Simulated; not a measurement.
# Ba3In3I3, PBE: a self-consistent calculation at fixed positions

Program: an electronic-structure code (development build), plane waves with its own PAW datasets. The cell is a known structure type with other elements put in, then strained and with its atoms displaced. It was generated, and needn't be a real material.

## Input

Lengths are in Å, energies in eV and positions fractional. Keys for the starting density, mixing and convergence are left out.

```yaml
crystal:
  lattice:
    - [4.465745, 7.893614, 0.213866]
    - [-4.260711, 7.775238, 0.285535]
    - [-0.042471, 0.170863, 5.341544]
  atoms:
    - { symbol: Ba, position: [0.413965, 0.588793, 0.005099] }
    - { symbol: Ba, position: [0.577694, 0.001178, 0.003357] }
    - { symbol: Ba, position: [0.001345, 0.423649, 0.002269] }
    - { symbol: In, position: [0.003005, 0.993417, 0.995987] }
    - { symbol: I, position: [0.234304, 0.015796, 0.506171] }
    - { symbol: I, position: [0.003848, 0.755178, 0.462206] }
    - { symbol: I, position: [0.754785, 0.24233, 0.495975] }
    - { symbol: In, position: [0.65951, 0.670733, 0.485466] }
    - { symbol: In, position: [0.325035, 0.346461, 0.508911] }
kpoints:
  mp_grid: { grid: [3, 3, 4], shift: [0.0, 0.0, 0.0] }
magnetization:
  spin_polarized: false
scf:
  occupations: { method: fermi_dirac }
  lower_state_search: "off"
hamiltonian:
  pseudopotentials: { kind: paw }
  xc: pbe
total_charge: -1
basis:
  ecutwfc: 420
```

## Result

- Free energy: -57177.5424 eV per cell, -6353.0603 eV per atom (its zero depends on the PAW datasets)
- Energy extrapolated to zero smearing: -57177.3965 eV per cell
- Valence electrons: 121
- k-points at the start of the run: 19
- Spin: not polarised

Electrons near each atom are the smooth valence density's integral over a sphere (radii in Å: Ba 1.40, In 1.40, I 1.40). The spheres may overlap, only waves up to 11 Å⁻¹ are summed, and the values aren't ionic charges.

| Atom | Electrons |
|---|---|
| Ba 1 | 7.37 |
| Ba 2 | 7.36 |
| Ba 3 | 7.36 |
| In 4 | 11.40 |
| I 5 | 15.08 |
| I 6 | 15.09 |
| I 7 | 15.08 |
| In 8 | 11.41 |
| In 9 | 11.42 |

Long-wave Fourier components of the smooth valence density, as its integral over the cell times exp(-iG·r), in electrons:

| h k l | d, Å | Re | Im |
|---|---|---|---|
| 1 1 0 | 7.820 | 10.6 | 0.61 |
| 1 0 0 | 7.709 | 11.5 | -1.54 |
| 0 1 0 | 7.531 | 10.0 | 0.12 |
| 0 0 1 | 5.333 | -32.5 | -3.70 |
| 1 1 1 | 4.544 | 3.32 | 0.25 |
| 2 1 0 | 4.530 | 11.1 | 15.7 |
| 0 1 1 | 4.450 | 5.88 | 2.75 |
| 1 2 0 | 4.422 | 9.78 | -15.0 |
| 1 0 1 | 4.419 | 2.88 | -2.13 |
| 1 -1 0 | 4.362 | 11.8 | -13.1 |
| 1 0 -1 | 4.353 | -1.03 | 2.57 |
| 1 1 -1 | 4.280 | -1.28 | 0.41 |
| 0 1 -1 | 4.261 | -2.20 | 1.01 |
| 2 2 0 | 3.910 | -2.45 | 2.06 |

This state isn't known to be the ground state.
